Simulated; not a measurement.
# NiCa2N2, PBE0: a self-consistent calculation at fixed positions

Program: an electronic-structure code (development build), plane waves with its own PAW datasets. The cell is strained, with displaced atoms. It was generated, and needn't be a real material.

## Input

Lengths are in Å, energies in eV and positions fractional. Keys for the starting density, mixing and convergence are left out.

```yaml
crystal:
  lattice:
    - [0.047169, 3.681817, -0.062278]
    - [3.558448, 0.047169, 0.020465]
    - [1.767877, 1.970796, -6.097802]
  atoms:
    - { symbol: Ni, position: [0.967834, 0.96602, 0.006319], spin: 2.0 }
    - { symbol: Ca, position: [0.351445, 0.333364, 0.336116], spin: 0.0 }
    - { symbol: Ca, position: [0.652186, 0.665565, 0.703377], spin: 0.0 }
    - { symbol: "N", position: [0.149661, 0.146591, 0.735745], spin: 0.0 }
    - { symbol: "N", position: [0.828512, 0.835283, 0.287248], spin: 0.0 }
kpoints:
  mp_grid: { grid: [3, 3, 2], shift: [0, 0, 0] }
magnetization:
  spin_polarized: true
scf:
  occupations: { method: fermi_dirac, width: 0.0109 }
hamiltonian:
  pseudopotentials: { kind: paw }
  xc: pbe0
basis:
  ecutwfc: 420
```

## Result

The hybrid ran on the mesh above. Its free energy and density were then corrected to a 5×5×3 mesh, by adding the change that a PBE run showed between the two meshes.

- Free energy: -10244.7219 eV per cell, -2048.9444 eV per atom (its zero depends on the PAW datasets)
- Valence electrons: 48
- k-points at the start of the run: 10
- Spin: collinear
- Total spin moment of the cell: about 2.2 μB

Electrons near each atom are the smooth valence density's integral over a sphere (radii in Å: Ni 1.38, Ca 1.40, N 1.02). The spheres may overlap, only waves up to 11 Å⁻¹ are summed, and the values aren't ionic charges. The spin moments are the program's own, from other spheres that don't overlap.

| Atom | Electrons | Spin moment, μB |
|---|---|---|
| Ni 1 | 18.79 | 1.24 |
| Ca 2 | 8.55 | 0.02 |
| Ca 3 | 8.51 | 0.02 |
| N 4 | 5.02 | 0.21 |
| N 5 | 4.94 | 0.22 |

Long-wave Fourier components of the smooth valence density, as its integral over the cell times exp(-iG·r), in electrons:

| h k l | d, Å | Re | Im |
|---|---|---|---|
| 0 0 1 | 6.074 | 8.37 | 0.27 |
| 1 0 1 | 3.556 | 14.0 | 3.22 |
| 1 0 0 | 3.488 | 10.9 | 3.27 |
| 0 1 0 | 3.425 | 12.1 | 3.26 |
| 0 1 1 | 3.403 | 12.5 | 3.28 |
| 0 0 2 | 3.037 | -0.65 | 1.80 |
| 1 0 2 | 2.771 | 17.9 | -0.69 |
| 0 1 -1 | 2.689 | 16.8 | 3.75 |
| 1 0 -1 | 2.677 | 16.5 | 3.36 |
| 0 1 2 | 2.656 | 17.2 | -0.26 |
| 1 1 1 | 2.592 | 27.1 | 3.58 |
| 1 -1 0 | 2.524 | 27.6 | -0.21 |
| 1 1 2 | 2.397 | 8.00 | 4.84 |
| 1 1 0 | 2.371 | 4.81 | 4.47 |

This state isn't known to be the ground state.
